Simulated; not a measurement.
# F2S2Dy2, PBE +U: a self-consistent calculation at fixed positions

Program: an electronic-structure code (development build), plane waves with its own PAW datasets. The cell is a known structure type with other elements put in, then strained and with its atoms displaced. It was generated, and needn't be a real material.

## Input

Lengths are in Å, energies in eV and positions fractional. Keys for the starting density, mixing and convergence are left out.

```yaml
crystal:
  lattice:
    - [3.822023, -8.0e-06, 0.013774]
    - [-8.0e-06, 3.851527, -0.003015]
    - [0.023973, -0.005248, 6.692359]
  atoms:
    - { symbol: F, position: [0.747286, 0.234103, 0.02352] }
    - { symbol: F, position: [0.230304, 0.818541, 0.031117] }
    - { symbol: S, position: [0.24071, 0.282699, 0.706271] }
    - { symbol: S, position: [0.714747, 0.789303, 0.377371] }
    - { symbol: Dy, position: [0.192711, 0.252184, 0.247327], spin: 5.0 }
    - { symbol: Dy, position: [0.731012, 0.714414, 0.791502], spin: 5.0 }
kpoints:
  mp_grid: { grid: [5, 5, 3], shift: [0.5, 0.5, 0.0] }
magnetization:
  spin_polarized: true
scf:
  occupations: { method: fermi_dirac }
hamiltonian:
  pseudopotentials: { kind: paw }
  xc: pbe
  hubbard:
    sites: [{ species: Dy, l: f, u_eff: 4.91 }]
    projectors: all-electron-ortho-atomic
basis:
  ecutwfc: 420
```

## Result

- Free energy: -24641.7837 eV per cell, -4106.9639 eV per atom (its zero depends on the PAW datasets)
- Energy extrapolated to zero smearing: -24641.7836 eV per cell
- Valence electrons: 66
- k-points at the start of the run: 38
- Spin: collinear
- Total spin moment of the cell: about 10.0 μB

Electrons near each atom are the smooth valence density's integral over a sphere (radii in Å: F 0.96, S 1.32, Dy 1.40). The spheres may overlap, only waves up to 11 Å⁻¹ are summed, and the values aren't ionic charges. The spin moments are the program's own, from other spheres that don't overlap.

| Atom | Electrons | Spin moment, μB |
|---|---|---|
| F 1 | 6.74 | 0.00 |
| F 2 | 6.75 | 0.00 |
| S 3 | 5.51 | -0.01 |
| S 4 | 5.45 | -0.02 |
| Dy 5 | 17.67 | 4.90 |
| Dy 6 | 17.70 | 4.94 |

Long-wave Fourier components of the smooth valence density, as its integral over the cell times exp(-iG·r), in electrons:

| h k l | d, Å | Re | Im |
|---|---|---|---|
| 0 0 1 | 6.692 | 12.8 | -1.47 |
| 0 1 0 | 3.852 | -0.15 | -0.91 |
| 1 0 0 | 3.822 | 3.42 | 0.80 |
| 0 0 2 | 3.346 | -16.9 | 3.89 |
| 0 1 -1 | 3.340 | 22.4 | 5.70 |
| 0 1 1 | 3.336 | -18.8 | -3.26 |
| 1 0 1 | 3.329 | -19.6 | -3.79 |
| 1 0 -1 | 3.309 | 21.0 | 7.62 |
| 1 1 0 | 2.713 | -16.1 | -8.36 |
| 1 -1 0 | 2.713 | 16.8 | 2.32 |
| 0 1 -2 | 2.528 | 13.1 | 4.21 |
| 1 0 2 | 2.527 | -11.3 | 1.21 |
| 0 1 2 | 2.524 | -3.11 | 1.27 |
| 1 -1 1 | 2.520 | -2.98 | -0.66 |

This state isn't known to be the ground state. An open f shell has many self-consistent states, and a run often ends in a higher one.
